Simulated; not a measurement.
# Te6CdPd, PBE: a self-consistent calculation at fixed positions

Program: an electronic-structure code (development build), plane waves with its own PAW datasets. The cell is a known structure type with other elements put in, at an estimated volume. It was generated, and needn't be a real material.

## Input

Lengths are in Å, energies in eV and positions fractional. Keys for the starting density, mixing and convergence are left out.

```yaml
crystal:
  lattice:
    - [6.688686, 0.0, 0.0]
    - [-3.344343, 5.792573, 0.0]
    - [-3.344343, 1.930858, 6.315634]
  atoms:
    - { symbol: Te, position: [0.25, 0.083, 0.751] }
    - { symbol: Te, position: [0.917, 0.416, 0.751] }
    - { symbol: Te, position: [0.584, 0.75, 0.751] }
    - { symbol: Te, position: [0.75, 0.917, 0.249] }
    - { symbol: Te, position: [0.083, 0.584, 0.249] }
    - { symbol: Te, position: [0.416, 0.25, 0.249] }
    - { symbol: Cd, position: [0.5, 0.5, 0.5] }
    - { symbol: Pd, position: [0.0, 0.0, 0.0] }
kpoints:
  mp_grid: { grid: [3, 3, 3], shift: [0.0, 0.0, 0.0] }
magnetization:
  spin_polarized: false
scf:
  occupations: { method: fermi_dirac, width: 0.0365 }
  lower_state_search: "off"
hamiltonian:
  pseudopotentials: { kind: paw }
  xc: pbe
basis:
  ecutwfc: 420
```

## Result

- Free energy: -57105.1558 eV per cell, -7138.1445 eV per atom (its zero depends on the PAW datasets)
- Energy extrapolated to zero smearing: -57105.1408 eV per cell
- Valence electrons: 134
- k-points at the start of the run: 6
- Spin: not polarised

Electrons near each atom are the smooth valence density's integral over a sphere (radii in Å: Te 1.40, Cd 1.40, Pd 1.40). The spheres may overlap, only waves up to 11 Å⁻¹ are summed, and the values aren't ionic charges.

| Atom | Electrons |
|---|---|
| Te 1 | 13.95 |
| Te 2 | 13.95 |
| Te 3 | 13.95 |
| Te 4 | 13.95 |
| Te 5 | 13.95 |
| Te 6 | 13.95 |
| Cd 7 | 19.03 |
| Pd 8 | 17.33 |

Long-wave Fourier components of the smooth valence density, as its integral over the cell times exp(-iG·r), in electrons:

| h k l | d, Å | Re | Im |
|---|---|---|---|
| 0 0 1 | 6.316 | -1.33 | 0.00 |
| 1 0 0 | 5.540 | -1.75 | 0.00 |
| 1 -1 -1 | 5.540 | -1.75 | 0.00 |
| 0 1 0 | 5.540 | -1.75 | 0.00 |
| 0 1 1 | 4.942 | 32.0 | 0.00 |
| 1 0 -1 | 4.942 | 32.0 | 0.00 |
| 1 -1 0 | 4.942 | 32.0 | 0.00 |
| 1 0 1 | 3.667 | 28.3 | 0.00 |
| 1 -1 -2 | 3.667 | 28.3 | 0.00 |
| 0 1 -1 | 3.667 | 28.3 | 0.00 |
| 2 -1 -1 | 3.344 | -3.61 | 0.00 |
| 1 1 0 | 3.344 | -3.61 | 0.00 |
| 1 -2 -1 | 3.344 | -3.61 | 0.00 |
| 0 1 2 | 3.171 | -1.87 | 0.00 |

This state isn't known to be the ground state.
